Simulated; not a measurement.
# Ba3Hg3Cu3, a composed functional: a self-consistent calculation at fixed positions

Program: an electronic-structure code (development build), plane waves with its own PAW datasets. The cell is a known structure type with other elements put in, then strained and with its atoms displaced. It was generated, and needn't be a real material.

## Input

Lengths are in Å, energies in eV and positions fractional. Keys for the starting density, mixing and convergence are left out.

```yaml
crystal:
  lattice:
    - [4.064963, 6.952434, 0.018104]
    - [-4.091185, 6.967572, 0.029269]
    - [-0.006616, 0.016208, 4.753602]
  atoms:
    - { symbol: Ba, position: [0.3995, 0.599347, 0.965089] }
    - { symbol: Ba, position: [0.597731, 0.990468, 0.008159] }
    - { symbol: Ba, position: [0.965689, 0.415548, 0.044418] }
    - { symbol: Hg, position: [0.992726, 0.989577, 0.973432] }
    - { symbol: Cu, position: [0.212226, 0.01787, 0.433797] }
    - { symbol: Cu, position: [0.977402, 0.77081, 0.509711] }
    - { symbol: Cu, position: [0.750042, 0.237582, 0.522623] }
    - { symbol: Hg, position: [0.655852, 0.674008, 0.470461] }
    - { symbol: Hg, position: [0.345076, 0.336005, 0.535723] }
kpoints:
  mp_grid: { grid: [3, 3, 4], shift: [0.5, 0.0, 0.5] }
magnetization:
  spin_polarized: false
scf:
  occupations: { method: fermi_dirac }
  lower_state_search: "off"
hamiltonian:
  pseudopotentials: { kind: paw }
  xc: { exchange: r2scan, correlation: pbe }
basis:
  ecutwfc: 500
```

## Result

- Free energy: -79261.0706 eV per cell, -8806.7856 eV per atom (its zero depends on the PAW datasets)
- Energy extrapolated to zero smearing: -79260.9579 eV per cell
- Valence electrons: 147
- k-points at the start of the run: 18
- Spin: not polarised

Electrons near each atom are the smooth valence density's integral over a sphere (radii in Å: Ba 1.40, Hg 1.40, Cu 1.40). The spheres may overlap, only waves up to 11 Å⁻¹ are summed, and the values aren't ionic charges.

| Atom | Electrons |
|---|---|
| Ba 1 | 7.37 |
| Ba 2 | 7.38 |
| Ba 3 | 7.37 |
| Hg 4 | 18.60 |
| Cu 5 | 18.11 |
| Cu 6 | 18.14 |
| Cu 7 | 18.15 |
| Hg 8 | 18.66 |
| Hg 9 | 18.59 |

Long-wave Fourier components of the smooth valence density, as its integral over the cell times exp(-iG·r), in electrons:

| h k l | d, Å | Re | Im |
|---|---|---|---|
| 0 1 0 | 7.048 | 16.8 | 0.73 |
| 1 0 0 | 7.026 | 14.8 | 5.54 |
| 1 1 0 | 6.960 | 17.1 | 2.98 |
| 0 0 1 | 4.753 | -47.3 | -0.76 |
| 1 -1 0 | 4.078 | 32.1 | -19.4 |
| 1 2 0 | 4.039 | 24.6 | -19.4 |
| 2 1 0 | 4.027 | 21.1 | 15.7 |
| 0 1 1 | 3.952 | 12.5 | -1.36 |
| 1 0 1 | 3.939 | 5.81 | -2.77 |
| 1 1 1 | 3.938 | -6.81 | 4.21 |
| 1 0 -1 | 3.935 | 11.3 | -1.95 |
| 0 1 -1 | 3.930 | 3.52 | 6.88 |
| 1 1 -1 | 3.913 | 21.7 | -8.19 |
| 0 2 0 | 3.524 | -8.21 | 1.08 |

This state isn't known to be the ground state.
